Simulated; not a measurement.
# Cl6Am2, r2SCAN: a self-consistent calculation at fixed positions

Program: an electronic-structure code (development build), plane waves with its own PAW datasets. The cell matches entry 2106266 of the Crystallography Open Database, at 1.037 times its volume per atom.

## Input

Lengths are in Å, energies in eV and positions fractional. Keys for the starting density, mixing and convergence are left out.

```yaml
crystal:
  lattice:
    - [7.472013, 0.0, 0.0]
    - [-3.736006, 6.470953, 0.0]
    - [0.0, 0.0, 4.265384]
  atoms:
    - { symbol: Cl, position: [0.3877, 0.3019, 0.25] }
    - { symbol: Cl, position: [0.0858, 0.3877, 0.75] }
    - { symbol: Cl, position: [0.6981, 0.0858, 0.25] }
    - { symbol: Cl, position: [0.6123, 0.6981, 0.75] }
    - { symbol: Cl, position: [0.9142, 0.6123, 0.25] }
    - { symbol: Cl, position: [0.3019, 0.9142, 0.75] }
    - { symbol: Am, position: [0.3333, 0.6667, 0.25] }
    - { symbol: Am, position: [0.6666, 0.3333, 0.75] }
kpoints:
  mp_grid: { grid: [3, 3, 4], shift: [0.0, 0.0, 0.0] }
magnetization:
  spin_polarized: false
scf:
  occupations: { method: gaussian, width: 0.0262 }
hamiltonian:
  pseudopotentials: { kind: paw }
  xc: r2scan
basis:
  ecutwfc: 500
```

## Result

- Free energy: -37752.7515 eV per cell, -4719.0939 eV per atom (its zero depends on the PAW datasets)
- Energy extrapolated to zero smearing: -37752.7515 eV per cell
- Valence electrons: 76
- k-points at the start of the run: 15
- Spin: not polarised

Electrons near each atom are the smooth valence density's integral over a sphere (radii in Å: Cl 1.28, Am 1.40). The spheres may overlap, only waves up to 11 Å⁻¹ are summed, and the values aren't ionic charges.

| Atom | Electrons |
|---|---|
| Cl 1 | 6.25 |
| Cl 2 | 6.25 |
| Cl 3 | 6.25 |
| Cl 4 | 6.25 |
| Cl 5 | 6.25 |
| Cl 6 | 6.25 |
| Am 7 | 14.10 |
| Am 8 | 14.10 |

Long-wave Fourier components of the smooth valence density, as the integral over the cell of the density times exp(-iG·r), in electrons:

| h k l | d, Å | Re | Im |
|---|---|---|---|
| 1 0 0 | 6.471 | -16.7 | 0.00 |
| 0 1 0 | 6.471 | -16.7 | -0.01 |
| 1 -1 0 | 6.471 | -16.7 | 0.02 |
| 1 1 0 | 3.736 | 10.7 | 0.00 |
| 2 -1 0 | 3.736 | 10.7 | -0.02 |
| 1 -2 0 | 3.736 | 10.7 | -0.02 |
| 1 0 1 | 3.561 | -10.3 | 0.01 |
| 1 0 -1 | 3.561 | 10.3 | -0.01 |
| 0 1 1 | 3.561 | 10.3 | -0.01 |
| 0 1 -1 | 3.561 | -10.3 | 0.01 |
| 1 -1 1 | 3.561 | 10.3 | 0.00 |
| 1 -1 -1 | 3.561 | -10.3 | 0.00 |
| 2 0 0 | 3.236 | -10.3 | 0.01 |
| 0 2 0 | 3.236 | -10.4 | 0.00 |

This state isn't known to be the ground state.
